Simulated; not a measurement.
# AgF6Ba, HSE06: a self-consistent calculation at fixed positions

Program: an electronic-structure code (development build), plane waves with its own PAW datasets. The cell is a known structure type with other elements put in, then strained and with its atoms displaced. It was generated, and needn't be a real material.

## Input

Lengths are in Å, energies in eV and positions fractional. Keys for the starting density, mixing and convergence are left out.

```yaml
crystal:
  lattice:
    - [3.716668, 2.187294, 2.268017]
    - [-3.944865, 2.143282, 2.654379]
    - [-0.152215, -4.476174, 2.589271]
  atoms:
    - { symbol: Ag, position: [0.011541, 0.005045, 0.030389] }
    - { symbol: F, position: [0.207238, 0.283134, 0.911464] }
    - { symbol: F, position: [0.970485, 0.253925, 0.358104] }
    - { symbol: F, position: [0.351877, 0.930417, 0.239693] }
    - { symbol: F, position: [0.775184, 0.736468, 0.051008] }
    - { symbol: F, position: [0.055691, 0.778679, 0.702492] }
    - { symbol: F, position: [0.686752, 0.082277, 0.757089] }
    - { symbol: Ba, position: [0.496516, 0.501441, 0.483439] }
kpoints:
  mp_grid: { grid: [3, 2, 3], shift: [0, 0, 0] }
magnetization:
  spin_polarized: false
scf:
  occupations: { method: fermi_dirac }
hamiltonian:
  pseudopotentials: { kind: paw }
  xc: hse06
basis:
  ecutwfc: 420
```

## Result

The hybrid ran on the mesh above. Its free energy and density were then corrected to a 4×4×4 mesh, by adding the change that a PBE run showed between the two meshes.

- Free energy: -18393.9555 eV per cell, -2299.2444 eV per atom (its zero depends on the PAW datasets)
- Valence electrons: 71
- k-points at the start of the run: 10
- Spin: not polarised

Electrons near each atom are the smooth valence density's integral over a sphere (radii in Å: Ag 1.40, F 0.96, Ba 1.40). The spheres may overlap, only waves up to 11 Å⁻¹ are summed, and the values aren't ionic charges.

| Atom | Electrons |
|---|---|
| Ag 1 | 19.34 |
| F 2 | 6.76 |
| F 3 | 6.68 |
| F 4 | 6.72 |
| F 5 | 6.87 |
| F 6 | 6.66 |
| F 7 | 6.66 |
| Ba 8 | 7.25 |

Long-wave Fourier components of the smooth valence density, as its integral over the cell times exp(-iG·r), in electrons:

| h k l | d, Å | Re | Im |
|---|---|---|---|
| 0 1 0 | 5.121 | 20.2 | -0.96 |
| 0 0 1 | 5.060 | 15.5 | -1.05 |
| 1 0 0 | 4.723 | 18.2 | -1.37 |
| 1 0 -1 | 3.842 | 18.1 | -0.83 |
| 1 -1 0 | 3.816 | 17.7 | 1.71 |
| 0 1 -1 | 3.814 | 17.5 | 3.99 |
| 0 1 1 | 3.418 | 16.2 | 0.59 |
| 1 1 0 | 3.207 | 8.59 | -1.89 |
| 1 -1 -1 | 3.162 | 16.9 | -0.17 |
| 1 0 1 | 3.162 | 10.3 | 0.09 |
| 1 1 -1 | 2.992 | 16.8 | 0.88 |
| 1 -1 1 | 2.943 | 19.7 | -2.82 |
| 0 2 0 | 2.561 | -0.06 | 1.99 |
| 0 0 2 | 2.530 | 3.49 | -0.18 |

This state isn't known to be the ground state.
